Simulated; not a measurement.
# O6Sr6Si2P2, a composed functional: a self-consistent calculation at fixed positions

Program: an electronic-structure code (development build), plane waves with its own PAW datasets. The cell is a known structure type with other elements put in, at an estimated volume. It was generated, and needn't be a real material.

## Input

Lengths are in Å, energies in eV and positions fractional. Keys for the starting density, mixing and convergence are left out.

```yaml
crystal:
  lattice:
    - [5.413747, 0.0, 0.0]
    - [-2.706874, 4.688445, 0.0]
    - [0.0, 0.0, 13.079877]
  atoms:
    - { symbol: O, position: [0.51558, 0.03116, 0.25] }
    - { symbol: O, position: [0.48442, 0.51558, 0.75] }
    - { symbol: O, position: [0.96884, 0.48442, 0.25] }
    - { symbol: O, position: [0.48442, 0.96884, 0.75] }
    - { symbol: O, position: [0.51558, 0.48442, 0.25] }
    - { symbol: O, position: [0.03116, 0.51558, 0.75] }
    - { symbol: Sr, position: [0.0, 0.0, 0.25] }
    - { symbol: Sr, position: [0.0, 0.0, 0.75] }
    - { symbol: Sr, position: [0.3333, 0.6667, 0.10001] }
    - { symbol: Sr, position: [0.6666, 0.3333, 0.60001] }
    - { symbol: Sr, position: [0.3333, 0.6667, 0.39999] }
    - { symbol: Sr, position: [0.6667, 0.3334, 0.89999] }
    - { symbol: Si, position: [0.3333, 0.6667, 0.75] }
    - { symbol: Si, position: [0.6666, 0.3333, 0.25] }
    - { symbol: P, position: [0.0, 0.0, 0.0] }
    - { symbol: P, position: [0.0, 0.0, 0.5] }
kpoints:
  mp_grid: { grid: [4, 4, 2], shift: [0.0, 0.0, 0.5] }
magnetization:
  spin_polarized: false
scf:
  occupations: { method: gaussian, width: 0.0275 }
  lower_state_search: "off"
hamiltonian:
  pseudopotentials: { kind: paw }
  xc: { exchange: rpw86, correlation: vwn5 }
basis:
  ecutwfc: 420
```

## Result

- Free energy: -28145.0658 eV per cell, -1759.0666 eV per atom (its zero depends on the PAW datasets)
- Energy extrapolated to zero smearing: -28145.0644 eV per cell
- Valence electrons: 114
- k-points at the start of the run: 16
- Spin: not polarised

Electrons near each atom are the smooth valence density's integral over a sphere (radii in Å: O 0.95, Sr 1.40, Si 1.40, P 1.39). The spheres may overlap, only waves up to 11 Å⁻¹ are summed, and the values aren't ionic charges.

| Atom | Electrons |
|---|---|
| O 1 | 6.04 |
| O 2 | 6.04 |
| O 3 | 6.04 |
| O 4 | 6.04 |
| O 5 | 6.04 |
| O 6 | 6.04 |
| Sr 7 | 8.06 |
| Sr 8 | 8.06 |
| Sr 9 | 8.03 |
| Sr 10 | 8.03 |
| Sr 11 | 8.03 |
| Sr 12 | 8.03 |
| Si 13 | 9.70 |
| Si 14 | 9.70 |
| P 15 | 4.38 |
| P 16 | 4.38 |

Long-wave Fourier components of the smooth valence density, as its integral over the cell times exp(-iG·r), in electrons:

| h k l | d, Å | Re | Im |
|---|---|---|---|
| 0 0 2 | 6.540 | -37.6 | 0.00 |
| 0 1 0 | 4.688 | -6.02 | 0.00 |
| 1 -1 0 | 4.688 | -6.02 | -0.01 |
| 1 0 0 | 4.688 | -6.02 | 0.00 |
| 0 1 1 | 4.413 | 5.63 | 0.00 |
| 0 1 -1 | 4.413 | -5.63 | 0.00 |
| 1 -1 1 | 4.413 | 5.63 | 0.00 |
| 1 -1 -1 | 4.413 | -5.63 | 0.00 |
| 1 0 1 | 4.413 | -5.63 | 0.00 |
| 1 0 -1 | 4.413 | 5.63 | 0.00 |
| 0 1 2 | 3.810 | 2.50 | 0.00 |
| 0 1 -2 | 3.810 | 2.51 | 0.00 |
| 1 -1 2 | 3.810 | 2.51 | 0.00 |
| 1 -1 -2 | 3.810 | 2.51 | 0.00 |

This state isn't known to be the ground state.
